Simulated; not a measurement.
# Lu2MoFeO6, a composed functional: a self-consistent calculation at fixed positions

Program: an electronic-structure code (development build), plane waves with its own PAW datasets. The cell is a known structure type with other elements put in, then strained and with its atoms displaced. It was generated, and needn't be a real material.

## Input

Lengths are in Å, energies in eV and positions fractional. Keys for the starting density, mixing and convergence are left out.

```yaml
crystal:
  lattice:
    - [0.043757, 5.370501, 0.041684]
    - [5.282904, 0.043757, 0.040814]
    - [2.634374, 2.677555, -3.798703]
  atoms:
    - { symbol: Lu, position: [0.727449, 0.23396, 0.49842] }
    - { symbol: Lu, position: [0.266122, 0.773749, 0.493783] }
    - { symbol: Mo, position: [0.507888, 0.512105, 0.982197] }
    - { symbol: Fe, position: [0.964524, 0.987141, 0.043537] }
    - { symbol: O, position: [0.197228, 0.222662, 0.560469] }
    - { symbol: O, position: [0.758091, 0.790462, 0.438301] }
    - { symbol: O, position: [0.20798, 0.212277, 0.044084] }
    - { symbol: O, position: [0.237846, 0.738111, 0.030749] }
    - { symbol: O, position: [0.768952, 0.771536, 0.945296] }
    - { symbol: O, position: [0.766732, 0.295483, 0.995357] }
kpoints:
  mp_grid: { grid: [4, 4, 5], shift: [0.5, 0.0, 0.0] }
magnetization:
  spin_polarized: false
scf:
  occupations: { method: fermi_dirac }
  lower_state_search: "off"
hamiltonian:
  pseudopotentials: { kind: paw }
  xc:
    exchange: { pbe: { weight: 1.0, kappa: 0.789, mu: 0.1356 } }
    correlation: pbe
basis:
  ecutwfc: 420
```

## Result

- Free energy: -41942.4904 eV per cell, -4194.2490 eV per atom (its zero depends on the PAW datasets)
- Energy extrapolated to zero smearing: -41942.3639 eV per cell
- Valence electrons: 116
- k-points at the start of the run: 40
- Spin: not polarised

Electrons near each atom are the smooth valence density's integral over a sphere (radii in Å: Lu 1.40, Mo 1.40, Fe 1.40, O 0.95). The spheres may overlap, only waves up to 11 Å⁻¹ are summed, and the values aren't ionic charges.

| Atom | Electrons |
|---|---|
| Lu 1 | 22.70 |
| Lu 2 | 22.69 |
| Mo 3 | 14.04 |
| Fe 4 | 18.73 |
| O 5 | 5.66 |
| O 6 | 6.01 |
| O 7 | 5.74 |
| O 8 | 5.76 |
| O 9 | 5.79 |
| O 10 | 5.84 |

Long-wave Fourier components of the smooth valence density, as its integral over the cell times exp(-iG·r), in electrons:

| h k l | d, Å | Re | Im |
|---|---|---|---|
| 1 0 0 | 4.432 | 2.81 | 3.72 |
| 0 1 0 | 4.383 | 10.5 | 1.88 |
| 1 0 1 | 4.369 | 8.01 | -0.93 |
| 0 1 1 | 4.321 | -1.80 | -2.91 |
| 0 0 1 | 3.839 | -6.76 | -3.84 |
| 1 1 1 | 3.796 | -5.61 | -3.01 |
| 1 -1 0 | 3.735 | -6.40 | 1.48 |
| 1 1 0 | 2.729 | 41.2 | -0.48 |
| 2 0 1 | 2.685 | 40.0 | 5.74 |
| 1 -1 1 | 2.677 | 41.4 | 0.71 |
| 1 -1 -1 | 2.677 | 40.5 | 1.42 |
| 1 1 2 | 2.671 | 40.5 | -5.15 |
| 0 2 1 | 2.641 | 40.3 | -1.62 |
| 1 0 -1 | 2.324 | 7.85 | 5.25 |

This state isn't known to be the ground state.
